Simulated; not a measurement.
# Co2C2O6, PBE: a self-consistent calculation at fixed positions

Program: an electronic-structure code (development build), plane waves with its own PAW datasets. The cell is strained, with displaced atoms. It was generated, and needn't be a real material.

## Input

Lengths are in Å, energies in eV and positions fractional. Keys for the starting density, mixing and convergence are left out.

```yaml
crystal:
  lattice:
    - [4.7966, 0.010538, -0.024235]
    - [-2.389174, 4.155782, 0.020414]
    - [-0.032013, -2.763781, 5.083684]
  atoms:
    - { symbol: Co, position: [0.990119, 0.992548, 0.982976] }
    - { symbol: Co, position: [0.510126, 0.017892, 0.519376] }
    - { symbol: C, position: [0.241378, 0.489149, 0.749142] }
    - { symbol: C, position: [0.765307, 0.48055, 0.24521] }
    - { symbol: O, position: [0.538646, 0.51378, 0.748077] }
    - { symbol: O, position: [0.23273, 0.758255, 0.732472] }
    - { symbol: O, position: [0.000441, 0.208565, 0.75678] }
    - { symbol: O, position: [0.481267, 0.509319, 0.258547] }
    - { symbol: O, position: [0.74165, 0.220152, 0.261845] }
    - { symbol: O, position: [0.033707, 0.78079, 0.25991] }
kpoints:
  mp_grid: { grid: [5, 5, 4], shift: [0.0, 0.0, 0.0] }
magnetization:
  spin_polarized: false
scf:
  occupations: { method: fermi_dirac }
  lower_state_search: "off"
hamiltonian:
  pseudopotentials: { kind: paw }
  xc: pbe
basis:
  ecutwfc: 420
```

## Result

- Free energy: -14151.8879 eV per cell, -1415.1888 eV per atom (its zero depends on the PAW datasets)
- Energy extrapolated to zero smearing: -14151.7395 eV per cell
- Valence electrons: 78
- k-points at the start of the run: 51
- Spin: not polarised

Electrons near each atom are the smooth valence density's integral over a sphere (radii in Å: Co 1.39, C 1.06, O 0.95). The spheres may overlap, only waves up to 11 Å⁻¹ are summed, and the values aren't ionic charges.

| Atom | Electrons |
|---|---|
| Co 1 | 16.37 |
| Co 2 | 16.26 |
| C 3 | 5.41 |
| C 4 | 5.47 |
| O 5 | 5.82 |
| O 6 | 5.82 |
| O 7 | 5.93 |
| O 8 | 5.71 |
| O 9 | 5.97 |
| O 10 | 5.82 |

Long-wave Fourier components of the smooth valence density, as the integral over the cell of the density times exp(-iG·r), in electrons:

| h k l | d, Å | Re | Im |
|---|---|---|---|
| 0 0 1 | 5.089 | -1.37 | 3.35 |
| 1 -1 0 | 4.014 | 0.76 | -0.62 |
| 0 1 -1 | 4.010 | 0.56 | -1.37 |
| 1 0 0 | 4.010 | 0.68 | 1.30 |
| 1 0 -1 | 3.666 | 15.6 | -0.40 |
| 0 1 0 | 3.660 | 15.8 | -0.44 |
| 1 -1 1 | 3.628 | 16.3 | 3.03 |
| 1 -1 -1 | 2.824 | 33.8 | -0.33 |
| 0 1 -2 | 2.807 | 31.7 | -0.79 |
| 1 0 1 | 2.804 | 33.5 | 0.87 |
| 0 0 2 | 2.545 | -4.24 | 0.44 |
| 1 0 -2 | 2.470 | 0.70 | -3.85 |
| 0 1 1 | 2.466 | 0.01 | 3.52 |
| 1 -1 2 | 2.446 | -0.92 | 5.47 |

This state isn't known to be the ground state. Spin polarisation was switched off, and a magnetic state may lie much lower.
